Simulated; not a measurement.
# Ta5As4, PBE: a self-consistent calculation at fixed positions

Program: an electronic-structure code (development build), plane waves with its own PAW datasets. The cell is strained, with displaced atoms. It was generated, and needn't be a real material.

## Input

Lengths are in Å, energies in eV and positions fractional. Keys for the starting density, mixing and convergence are left out.

```yaml
crystal:
  lattice:
    - [0.001349, -0.039024, 3.546088]
    - [5.087668, -4.819732, 1.830711]
    - [5.057215, 4.790629, -1.826857]
  atoms:
    - { symbol: Ta, position: [0.003884, 0.012809, 0.001348] }
    - { symbol: As, position: [0.297309, 0.756516, 0.352138] }
    - { symbol: As, position: [0.080827, 0.640784, 0.773944] }
    - { symbol: As, position: [0.687256, 0.245334, 0.65792] }
    - { symbol: As, position: [0.953144, 0.334354, 0.225549] }
    - { symbol: Ta, position: [0.406016, 0.930729, 0.660715] }
    - { symbol: Ta, position: [0.301047, 0.334111, 0.951808] }
    - { symbol: Ta, position: [0.647178, 0.048118, 0.336864] }
    - { symbol: Ta, position: [0.669756, 0.690813, 0.082983] }
kpoints:
  mp_grid: { grid: [5, 3, 3], shift: [0.0, 0.0, 0.5] }
magnetization:
  spin_polarized: false
scf:
  occupations: { method: fermi_dirac }
  lower_state_search: "off"
hamiltonian:
  pseudopotentials: { kind: paw }
  xc: pbe
basis:
  ecutwfc: 420
```

## Result

- Free energy: -69089.3480 eV per cell, -7676.5942 eV per atom (its zero depends on the PAW datasets)
- Energy extrapolated to zero smearing: -69089.2872 eV per cell
- Valence electrons: 125
- k-points at the start of the run: 23
- Spin: not polarised

Electrons near each atom are the smooth valence density's integral over a sphere (radii in Å: Ta 1.40, As 1.40). The spheres may overlap, only waves up to 11 Å⁻¹ are summed, and the values aren't ionic charges.

| Atom | Electrons |
|---|---|
| Ta 1 | 11.30 |
| As 2 | 14.40 |
| As 3 | 14.29 |
| As 4 | 14.17 |
| As 5 | 14.39 |
| Ta 6 | 11.21 |
| Ta 7 | 11.35 |
| Ta 8 | 11.26 |
| Ta 9 | 11.24 |

Long-wave Fourier components of the smooth valence density, as its integral over the cell times exp(-iG·r), in electrons:

| h k l | d, Å | Re | Im |
|---|---|---|---|
| 0 1 0 | 6.982 | 7.78 | 0.03 |
| 0 0 1 | 6.941 | 8.37 | -1.94 |
| 0 1 1 | 5.072 | -9.08 | -4.54 |
| 0 1 -1 | 4.785 | -11.4 | -0.51 |
| 0 2 0 | 3.491 | -19.9 | 0.88 |
| 0 0 2 | 3.470 | -17.3 | -2.09 |
| 1 1 -1 | 3.349 | 10.4 | -1.30 |
| 1 1 0 | 3.348 | 6.84 | 0.69 |
| 1 0 -1 | 3.346 | 9.19 | 0.42 |
| 1 0 0 | 3.300 | 3.25 | -1.40 |
| 0 2 1 | 3.194 | 12.9 | 2.44 |
| 0 1 2 | 3.183 | -2.94 | -0.49 |
| 0 2 -1 | 3.048 | -3.66 | -3.43 |
| 0 1 -2 | 3.038 | 19.2 | -0.42 |

This state isn't known to be the ground state.
